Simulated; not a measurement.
# Si2TbPCuHf, PBE: a self-consistent calculation at fixed positions

Program: an electronic-structure code (development build), plane waves with its own PAW datasets. The cell is a stack of two films. It was generated, and needn't be a real material.

## Input

Lengths are in Å, energies in eV and positions fractional. Keys for the starting density, mixing and convergence are left out.

```yaml
crystal:
  lattice:
    - [6.082458, -0.0913, -0.043655]
    - [-0.670624, 3.703348, 0.019373]
    - [-0.047532, 0.026517, 6.686586]
  atoms:
    - { symbol: Si, position: [0.995814, 0.217974, 0.247138] }
    - { symbol: Si, position: [0.859005, 0.634562, 0.127708] }
    - { symbol: Tb, position: [0.427646, 0.91352, 0.185511], spin: 6.56 }
    - { symbol: P, position: [0.994074, 0.522344, 0.808293] }
    - { symbol: Cu, position: [0.417869, 0.523708, 0.804926], spin: 0.0 }
    - { symbol: Hf, position: [0.772618, 0.006857, 0.618987] }
kpoints:
  mp_grid: { grid: [3, 5, 3], shift: [0.5, 0.5, 0.0] }
magnetization:
  spin_polarized: true
scf:
  occupations: { method: gaussian, width: 0.0175 }
  lower_state_search: "off"
hamiltonian:
  pseudopotentials: { kind: paw }
  xc: pbe
basis:
  ecutwfc: 420
```

## Result

- Free energy: -34315.9671 eV per cell, -5719.3278 eV per atom (its zero depends on the PAW datasets)
- Valence electrons: 77
- Spin: collinear
- Total spin moment of the cell: about 5.7 μB

Electrons near each atom are the smooth valence density's integral over a sphere (radii in Å: Si 1.40, Tb 1.40, P 1.39, Cu 1.40, Hf 1.40). The spheres may overlap, only waves up to 11 Å⁻¹ are summed, and the values aren't ionic charges. The spin moments are the program's own, from other spheres that don't overlap.

| Atom | Electrons | Spin moment, μB |
|---|---|---|
| Si 1 | 3.62 | -0.01 |
| Si 2 | 3.63 | -0.01 |
| Tb 3 | 16.65 | 5.71 |
| P 4 | 4.58 | 0.00 |
| Cu 5 | 18.23 | 0.00 |
| Hf 6 | 23.76 | -0.03 |

Long-wave Fourier components of the smooth valence density, as its integral over the cell times exp(-iG·r), in electrons:

| h k l | d, Å | Re | Im |
|---|---|---|---|
| 0 0 1 | 6.686 | -0.96 | 16.0 |
| 1 0 0 | 5.968 | -17.9 | 9.44 |
| 1 0 -1 | 4.481 | 1.00 | -19.4 |
| 1 0 1 | 4.425 | -21.2 | -19.2 |
| 0 1 0 | 3.693 | 11.7 | 8.19 |
| 1 -1 0 | 3.452 | -0.30 | 29.0 |
| 0 0 2 | 3.343 | -22.2 | -17.8 |
| 0 1 1 | 3.243 | -12.2 | -8.13 |
| 0 1 -1 | 3.222 | -18.7 | 17.4 |
| 1 -1 -1 | 3.086 | 16.3 | -30.9 |
| 1 -1 1 | 3.050 | -21.2 | 10.5 |
| 2 0 0 | 2.984 | 0.62 | 27.6 |
| 1 0 -2 | 2.932 | -3.91 | 12.5 |
| 1 0 2 | 2.901 | 32.7 | 7.35 |

This state isn't known to be the ground state. An open f shell has many self-consistent states, and a run often ends in a higher one.
